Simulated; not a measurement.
# Cu2Bi4O8, PBE: a self-consistent calculation at fixed positions

Program: an electronic-structure code (development build), plane waves with its own PAW datasets. The cell is strained, with displaced atoms. It was generated, and needn't be a real material.

## Input

Lengths are in Å, energies in eV and positions fractional. Keys for the starting density, mixing and convergence are left out.

```yaml
crystal:
  lattice:
    - [0.043027, -0.159836, 5.795496]
    - [4.35137, -4.379555, 3.045785]
    - [4.091262, 4.162474, -2.982988]
  atoms:
    - { symbol: Cu, position: [0.183083, 0.008316, 0.026519] }
    - { symbol: Cu, position: [0.685074, 0.013275, 0.016975] }
    - { symbol: Bi, position: [0.328895, 0.837928, 0.498151] }
    - { symbol: Bi, position: [0.17015, 0.498963, 0.837931] }
    - { symbol: Bi, position: [0.675219, 0.1716, 0.498251] }
    - { symbol: Bi, position: [0.848441, 0.490442, 0.154859] }
    - { symbol: O, position: [0.867606, 0.898166, 0.322274] }
    - { symbol: O, position: [0.739158, 0.69522, 0.887952] }
    - { symbol: O, position: [0.438976, 0.127967, 0.707179] }
    - { symbol: O, position: [0.56204, 0.307893, 0.119467] }
    - { symbol: O, position: [0.269448, 0.09602, 0.300012] }
    - { symbol: O, position: [0.366632, 0.684626, 0.107171] }
    - { symbol: O, position: [0.063525, 0.907249, 0.710795] }
    - { symbol: O, position: [0.952945, 0.306992, 0.903535] }
kpoints:
  mp_grid: { grid: [4, 3, 3], shift: [0.0, 0.0, 0.0] }
magnetization:
  spin_polarized: false
scf:
  occupations: { method: fermi_dirac }
  lower_state_search: "off"
hamiltonian:
  pseudopotentials: { kind: paw }
  xc: pbe
basis:
  ecutwfc: 420
```

## Result

- Free energy: -67366.9251 eV per cell, -4811.9232 eV per atom (its zero depends on the PAW datasets)
- Energy extrapolated to zero smearing: -67366.8701 eV per cell
- Valence electrons: 146
- k-points at the start of the run: 19
- Spin: not polarised

Electrons near each atom are the smooth valence density's integral over a sphere (radii in Å: Cu 1.40, Bi 1.40, O 0.95). The spheres may overlap, only waves up to 11 Å⁻¹ are summed, and the values aren't ionic charges.

| Atom | Electrons |
|---|---|
| Cu 1 | 19.72 |
| Cu 2 | 19.16 |
| Bi 3 | 12.71 |
| Bi 4 | 12.78 |
| Bi 5 | 12.82 |
| Bi 6 | 12.91 |
| O 7 | 5.70 |
| O 8 | 5.64 |
| O 9 | 5.60 |
| O 10 | 5.67 |
| O 11 | 5.78 |
| O 12 | 5.64 |
| O 13 | 5.65 |
| O 14 | 5.72 |

Long-wave Fourier components of the smooth valence density, as its integral over the cell times exp(-iG·r), in electrons:

| h k l | d, Å | Re | Im |
|---|---|---|---|
| 0 1 0 | 6.096 | 32.4 | -4.41 |
| 0 0 1 | 5.793 | 33.8 | -4.69 |
| 1 1 -1 | 4.887 | -0.88 | 0.31 |
| 1 1 0 | 4.801 | 2.10 | -0.77 |
| 1 0 -1 | 4.744 | 1.21 | 0.16 |
| 1 0 0 | 4.642 | 0.77 | -0.92 |
| 0 1 1 | 4.217 | -0.94 | -6.98 |
| 0 1 -1 | 4.182 | 0.42 | 2.03 |
| 1 2 -1 | 3.277 | -17.3 | -8.35 |
| 1 2 0 | 3.259 | 21.7 | 8.81 |
| 1 1 -2 | 3.163 | 21.5 | 8.73 |
| 1 -1 -1 | 3.150 | 17.2 | 7.51 |
| 1 0 -2 | 3.130 | -14.2 | -5.02 |
| 1 -1 0 | 3.112 | -18.4 | -8.97 |

This state isn't known to be the ground state.
